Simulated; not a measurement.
# Cl2Yb2O2, a composed functional: a self-consistent calculation at fixed positions

Program: an electronic-structure code (development build), plane waves with its own PAW datasets. The cell is a known structure type with other elements put in, then strained and with its atoms displaced. It was generated, and needn't be a real material.

## Input

Lengths are in Å, energies in eV and positions fractional. Keys for the starting density, mixing and convergence are left out.

```yaml
crystal:
  lattice:
    - [3.900647, -0.066822, -0.041024]
    - [-0.066822, 4.031037, -0.094957]
    - [-0.068802, -0.159256, 6.703827]
  atoms:
    - { symbol: Cl, position: [0.261166, 0.293907, 0.633247] }
    - { symbol: Cl, position: [0.801387, 0.736035, 0.331593] }
    - { symbol: Yb, position: [0.307578, 0.334392, 0.175355] }
    - { symbol: Yb, position: [0.744104, 0.728856, 0.851968] }
    - { symbol: O, position: [0.281381, 0.772489, 0.983667] }
    - { symbol: O, position: [0.768433, 0.278162, 0.00805] }
kpoints:
  mp_grid: { grid: [5, 5, 3], shift: [0.5, 0.0, 0.5] }
magnetization:
  spin_polarized: false
scf:
  occupations: { method: cold, width: 0.0585 }
  lower_state_search: standard
hamiltonian:
  pseudopotentials: { kind: paw }
  xc: { exchange: r2scan, correlation: pbesol }
basis:
  ecutwfc: 500
```

## Result

- Free energy: -30959.0817 eV per cell, -5159.8469 eV per atom (its zero depends on the PAW datasets)
- Energy extrapolated to zero smearing: -30959.0833 eV per cell
- Valence electrons: 74
- k-points at the start of the run: 38
- Spin: not polarised

Electrons near each atom are the smooth valence density's integral over a sphere (radii in Å: Cl 1.28, Yb 1.40, O 0.95). The spheres may overlap, only waves up to 11 Å⁻¹ are summed, and the values aren't ionic charges.

| Atom | Electrons |
|---|---|
| Cl 1 | 6.27 |
| Cl 2 | 6.32 |
| Yb 3 | 22.00 |
| Yb 4 | 22.14 |
| O 5 | 5.78 |
| O 6 | 5.76 |

Long-wave Fourier components of the smooth valence density, as its integral over the cell times exp(-iG·r), in electrons:

| h k l | d, Å | Re | Im |
|---|---|---|---|
| 0 0 1 | 6.697 | 27.1 | -2.42 |
| 0 1 0 | 4.026 | -14.0 | 2.58 |
| 1 0 0 | 3.898 | -6.52 | 1.00 |
| 0 1 -1 | 3.526 | 17.0 | -1.42 |
| 1 0 -1 | 3.402 | 17.2 | 0.50 |
| 0 1 1 | 3.380 | -26.0 | 9.82 |
| 0 0 2 | 3.349 | -8.03 | 2.55 |
| 1 0 1 | 3.337 | -25.1 | 7.43 |
| 1 -1 0 | 2.850 | 28.7 | 0.48 |
| 1 1 0 | 2.753 | -22.7 | 8.52 |
| 1 -1 1 | 2.639 | 6.17 | -1.26 |
| 0 1 -2 | 2.637 | 36.5 | -2.82 |
| 1 -1 -1 | 2.606 | 2.27 | 2.10 |
| 1 1 -1 | 2.591 | -14.4 | 3.00 |

This state isn't known to be the ground state.
